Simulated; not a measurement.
# Si2Ho, a composed functional: a self-consistent calculation at fixed positions

Program: an electronic-structure code (development build), plane waves with its own PAW datasets. The cell is strained, with displaced atoms. It was generated, and needn't be a real material.

## Input

Lengths are in Å, energies in eV and positions fractional. Keys for the starting density, mixing and convergence are left out.

```yaml
crystal:
  lattice:
    - [1.955268, 3.361138, -0.002273]
    - [-2.018192, 3.397467, 0.038348]
    - [-0.04372, 0.022416, 3.989042]
  atoms:
    - { symbol: Si, position: [0.3186, 0.328362, 0.487111] }
    - { symbol: Si, position: [0.661679, 0.661095, 0.494347] }
    - { symbol: Ho, position: [0.983812, 0.008959, 0.000751] }
kpoints:
  mp_grid: { grid: [5, 5, 5], shift: [0.5, 0.5, 0.5] }
magnetization:
  spin_polarized: false
scf:
  occupations: { method: fermi_dirac }
  lower_state_search: "off"
hamiltonian:
  pseudopotentials: { kind: paw }
  xc: { exchange: slater, correlation: pbe }
basis:
  ecutwfc: 420
```

## Result

- Free energy: -12211.7233 eV per cell, -4070.5744 eV per atom (its zero depends on the PAW datasets)
- Energy extrapolated to zero smearing: -12211.4223 eV per cell
- Valence electrons: 29
- k-points at the start of the run: 63
- Spin: not polarised

Electrons near each atom are the smooth valence density's integral over a sphere (radii in Å: Si 1.40, Ho 1.40). The spheres may overlap, only waves up to 11 Å⁻¹ are summed, and the values aren't ionic charges.

| Atom | Electrons |
|---|---|
| Si 1 | 3.73 |
| Si 2 | 3.73 |
| Ho 3 | 19.08 |

Long-wave Fourier components of the smooth valence density, as its integral over the cell times exp(-iG·r), in electrons:

| h k l | d, Å | Re | Im |
|---|---|---|---|
| 0 0 1 | 3.988 | 12.2 | -0.31 |
| 0 1 0 | 3.452 | 13.3 | -0.89 |
| 1 0 0 | 3.397 | 13.2 | 1.41 |
| 1 1 0 | 3.379 | 13.1 | 0.52 |
| 0 1 1 | 2.641 | 12.9 | -0.69 |
| 1 0 -1 | 2.603 | 12.7 | 1.29 |
| 1 1 1 | 2.592 | 12.7 | 0.59 |
| 0 1 -1 | 2.580 | 12.7 | -0.63 |
| 1 0 1 | 2.570 | 12.5 | 1.22 |
| 1 1 -1 | 2.564 | 12.6 | 0.62 |
| 0 0 2 | 1.994 | 9.39 | -0.07 |
| 1 -1 0 | 1.986 | 9.16 | 1.46 |
| 1 2 0 | 1.975 | 9.19 | -0.10 |
| 2 1 0 | 1.944 | 8.85 | 1.31 |

This state isn't known to be the ground state.
